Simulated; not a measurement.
# ClBi2I4Tm, PBE: a self-consistent calculation at fixed positions

Program: an electronic-structure code (development build), plane waves with its own PAW datasets. The cell is a known structure type with other elements put in, then strained and with its atoms displaced. It was generated, and needn't be a real material.

## Input

Lengths are in Å, energies in eV and positions fractional. Keys for the starting density, mixing and convergence are left out.

```yaml
crystal:
  lattice:
    - [4.688213, 0.032308, -0.028607]
    - [0.032308, 4.676289, 0.000618]
    - [-0.066181, 0.001429, 10.774557]
  atoms:
    - { symbol: Cl, position: [0.019727, 0.042136, 0.509985] }
    - { symbol: Bi, position: [0.498389, 0.553159, 0.733297] }
    - { symbol: Bi, position: [0.463296, 0.513325, 0.267629] }
    - { symbol: I, position: [0.482586, 0.037146, 0.798019] }
    - { symbol: I, position: [0.020324, 0.494028, 0.84853] }
    - { symbol: I, position: [0.503734, 0.004433, 0.159069] }
    - { symbol: I, position: [0.988326, 0.526286, 0.14345] }
    - { symbol: Tm, position: [0.018281, 0.012454, 0.010583] }
kpoints:
  mp_grid: { grid: [4, 4, 2], shift: [0.0, 0.0, 0.5] }
magnetization:
  spin_polarized: false
scf:
  occupations: { method: fermi_dirac }
  lower_state_search: "off"
hamiltonian:
  pseudopotentials: { kind: paw }
  xc: pbe
basis:
  ecutwfc: 420
```

## Result

- Free energy: -68826.1997 eV per cell, -8603.2750 eV per atom (its zero depends on the PAW datasets)
- Energy extrapolated to zero smearing: -68826.0063 eV per cell
- Valence electrons: 128
- k-points at the start of the run: 16
- Spin: not polarised

Electrons near each atom are the smooth valence density's integral over a sphere (radii in Å: Cl 1.28, Bi 1.40, I 1.40, Tm 1.40). The spheres may overlap, only waves up to 11 Å⁻¹ are summed, and the values aren't ionic charges.

| Atom | Electrons |
|---|---|
| Cl 1 | 6.11 |
| Bi 2 | 13.41 |
| Bi 3 | 13.15 |
| I 4 | 15.61 |
| I 5 | 15.45 |
| I 6 | 15.48 |
| I 7 | 15.50 |
| Tm 8 | 21.30 |

Long-wave Fourier components of the smooth valence density, as its integral over the cell times exp(-iG·r), in electrons:

| h k l | d, Å | Re | Im |
|---|---|---|---|
| 0 0 1 | 10.774 | 45.2 | 1.31 |
| 0 0 2 | 5.387 | -22.7 | -8.51 |
| 1 0 0 | 4.688 | 2.53 | -7.41 |
| 0 1 0 | 4.676 | 2.58 | -0.12 |
| 1 0 -1 | 4.318 | 19.0 | 0.44 |
| 0 1 1 | 4.290 | 13.1 | -0.38 |
| 0 1 -1 | 4.289 | 9.12 | -0.84 |
| 1 0 1 | 4.279 | 21.4 | -4.14 |
| 0 0 3 | 3.591 | -23.9 | -13.2 |
| 1 0 -2 | 3.558 | 43.8 | 0.13 |
| 0 1 2 | 3.532 | 34.6 | -11.0 |
| 0 1 -2 | 3.530 | 27.5 | 2.75 |
| 1 0 2 | 3.515 | 49.9 | 1.49 |
| 1 1 0 | 3.334 | -6.51 | -2.36 |

This state isn't known to be the ground state.
